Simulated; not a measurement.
# Er2P2O8, PBE: a self-consistent calculation at fixed positions

Program: an electronic-structure code (development build), plane waves with its own PAW datasets. The cell is strained, with displaced atoms. It was generated, and needn't be a real material.

## Input

Lengths are in Å, energies in eV and positions fractional. Keys for the starting density, mixing and convergence are left out.

```yaml
crystal:
  lattice:
    - [-3.401068, 3.456221, 3.023459]
    - [3.430354, -3.423657, 3.019715]
    - [3.396861, 3.41945, -2.986257]
  atoms:
    - { symbol: Er, position: [0.8543, 0.108897, 0.752585] }
    - { symbol: Er, position: [0.123401, 0.885522, 0.254083] }
    - { symbol: P, position: [0.626353, 0.396223, 0.239193] }
    - { symbol: P, position: [0.394164, 0.637701, 0.75761] }
    - { symbol: O, position: [0.289638, 0.218274, 0.075967] }
    - { symbol: O, position: [0.205014, 0.632384, 0.91504] }
    - { symbol: O, position: [0.672941, 0.22237, 0.39315] }
    - { symbol: O, position: [0.236141, 0.294356, 0.5831] }
    - { symbol: O, position: [0.700608, 0.75898, 0.891811] }
    - { symbol: O, position: [0.793196, 0.728268, 0.441024] }
    - { symbol: O, position: [0.34909, 0.777654, 0.556269] }
    - { symbol: O, position: [0.7956, 0.383587, 0.087196] }
kpoints:
  mp_grid: { grid: [4, 4, 4], shift: [0.5, 0.0, 0.5] }
magnetization:
  spin_polarized: false
scf:
  occupations: { method: fermi_dirac }
  lower_state_search: "off"
hamiltonian:
  pseudopotentials: { kind: paw }
  xc: pbe
basis:
  ecutwfc: 420
```

## Result

- Free energy: -30234.5387 eV per cell, -2519.5449 eV per atom (its zero depends on the PAW datasets)
- Energy extrapolated to zero smearing: -30233.8915 eV per cell
- Valence electrons: 102
- k-points at the start of the run: 32
- Spin: not polarised

Electrons near each atom are the smooth valence density's integral over a sphere (radii in Å: Er 1.40, P 1.39, O 0.95). The spheres may overlap, only waves up to 11 Å⁻¹ are summed, and the values aren't ionic charges.

| Atom | Electrons |
|---|---|
| Er 1 | 20.02 |
| Er 2 | 20.01 |
| P 3 | 10.04 |
| P 4 | 9.79 |
| O 5 | 5.91 |
| O 6 | 5.86 |
| O 7 | 5.87 |
| O 8 | 5.88 |
| O 9 | 6.06 |
| O 10 | 5.93 |
| O 11 | 5.87 |
| O 12 | 6.01 |

Long-wave Fourier components of the smooth valence density, as its integral over the cell times exp(-iG·r), in electrons:

| h k l | d, Å | Re | Im |
|---|---|---|---|
| 1 -1 0 | 4.848 | 1.75 | -0.33 |
| 0 0 1 | 4.841 | -0.67 | 0.10 |
| 1 0 0 | 4.563 | 15.5 | 1.99 |
| 0 1 0 | 4.547 | 16.2 | 1.49 |
| 0 1 -1 | 4.515 | -13.9 | -1.94 |
| 1 0 -1 | 4.503 | 16.7 | 2.40 |
| 1 -1 1 | 3.438 | -43.1 | 0.25 |
| 1 -1 -1 | 3.413 | 42.3 | -1.78 |
| 1 1 -1 | 3.021 | 3.27 | 1.34 |
| 1 0 1 | 2.752 | -9.48 | -1.74 |
| 2 -1 0 | 2.744 | -10.6 | -3.87 |
| 0 1 1 | 2.742 | 3.62 | -1.63 |
| 1 -2 0 | 2.734 | -6.07 | -0.42 |
| 1 -2 1 | 2.733 | -10.1 | -0.11 |

This state isn't known to be the ground state.
